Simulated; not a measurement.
# Cr4Nb5Pd4, r2SCAN: a self-consistent calculation at fixed positions

Program: an electronic-structure code (development build), plane waves with its own PAW datasets. The cell is a known structure type with other elements put in, at an estimated volume. It was generated, and needn't be a real material.

## Input

Lengths are in Å, energies in eV and positions fractional. Keys for the starting density, mixing and convergence are left out.

```yaml
crystal:
  lattice:
    - [0.0, 0.0, 3.577326]
    - [4.933938, -4.933938, 1.788663]
    - [4.933938, 4.933938, -1.788663]
  atoms:
    - { symbol: Cr, position: [0.24482, 0.82177, 0.31141] }
    - { symbol: Cr, position: [0.06659, 0.68859, 0.82177] }
    - { symbol: Cr, position: [0.75518, 0.17823, 0.68859] }
    - { symbol: Cr, position: [0.93341, 0.31141, 0.17823] }
    - { symbol: Nb, position: [0.38055, 0.92917, 0.69027] }
    - { symbol: Nb, position: [0.30972, 0.30973, 0.92917] }
    - { symbol: Nb, position: [0.61945, 0.07083, 0.30973] }
    - { symbol: Nb, position: [0.69028, 0.69027, 0.07083] }
    - { symbol: Pd, position: [0.11028, 0.29519, 0.51575] }
    - { symbol: Pd, position: [0.40547, 0.48425, 0.29519] }
    - { symbol: Pd, position: [0.88972, 0.70481, 0.48425] }
    - { symbol: Pd, position: [0.59453, 0.51575, 0.70481] }
    - { symbol: Nb, position: [0.0, 0.0, 0.0] }
kpoints:
  mp_grid: { grid: [5, 3, 3], shift: [0.5, 0.5, 0.5] }
magnetization:
  spin_polarized: false
scf:
  occupations: { method: methfessel_paxton, width: 0.2304 }
  lower_state_search: "off"
hamiltonian:
  pseudopotentials: { kind: paw }
  xc: r2scan
basis:
  ecutwfc: 500
```

## Result

- Free energy: -64285.4725 eV per cell, -4945.0363 eV per atom (its zero depends on the PAW datasets)
- Energy extrapolated to zero smearing: -64285.4780 eV per cell
- Valence electrons: 193
- k-points at the start of the run: 23
- Spin: not polarised

Electrons near each atom are the smooth valence density's integral over a sphere (radii in Å: Cr 1.40, Nb 1.40, Pd 1.40). The spheres may overlap, only waves up to 11 Å⁻¹ are summed, and the values aren't ionic charges.

| Atom | Electrons |
|---|---|
| Cr 1 | 14.47 |
| Cr 2 | 14.47 |
| Cr 3 | 14.47 |
| Cr 4 | 14.47 |
| Nb 5 | 11.72 |
| Nb 6 | 11.72 |
| Nb 7 | 11.72 |
| Nb 8 | 11.72 |
| Pd 9 | 17.97 |
| Pd 10 | 17.97 |
| Pd 11 | 17.97 |
| Pd 12 | 17.97 |
| Nb 13 | 11.92 |

Long-wave Fourier components of the smooth valence density, as its integral over the cell times exp(-iG·r), in electrons:

| h k l | d, Å | Re | Im |
|---|---|---|---|
| 0 0 1 | 6.978 | -16.8 | 0.00 |
| 0 1 0 | 6.978 | -16.8 | 0.00 |
| 0 1 1 | 4.934 | 5.84 | 0.00 |
| 0 1 -1 | 4.934 | 5.84 | 0.00 |
| 0 0 2 | 3.489 | -17.8 | 0.00 |
| 0 2 0 | 3.489 | -17.8 | 0.00 |
| 1 0 0 | 3.363 | 8.56 | 0.00 |
| 1 0 -1 | 3.363 | 8.56 | 0.00 |
| 1 1 0 | 3.363 | 8.56 | 0.00 |
| 1 1 -1 | 3.363 | 8.56 | 0.00 |
| 0 1 2 | 3.120 | -8.74 | 0.00 |
| 0 1 -2 | 3.120 | 21.4 | 0.00 |
| 0 2 1 | 3.120 | 21.4 | 0.00 |
| 0 2 -1 | 3.120 | -8.74 | 0.00 |

This state isn't known to be the ground state.
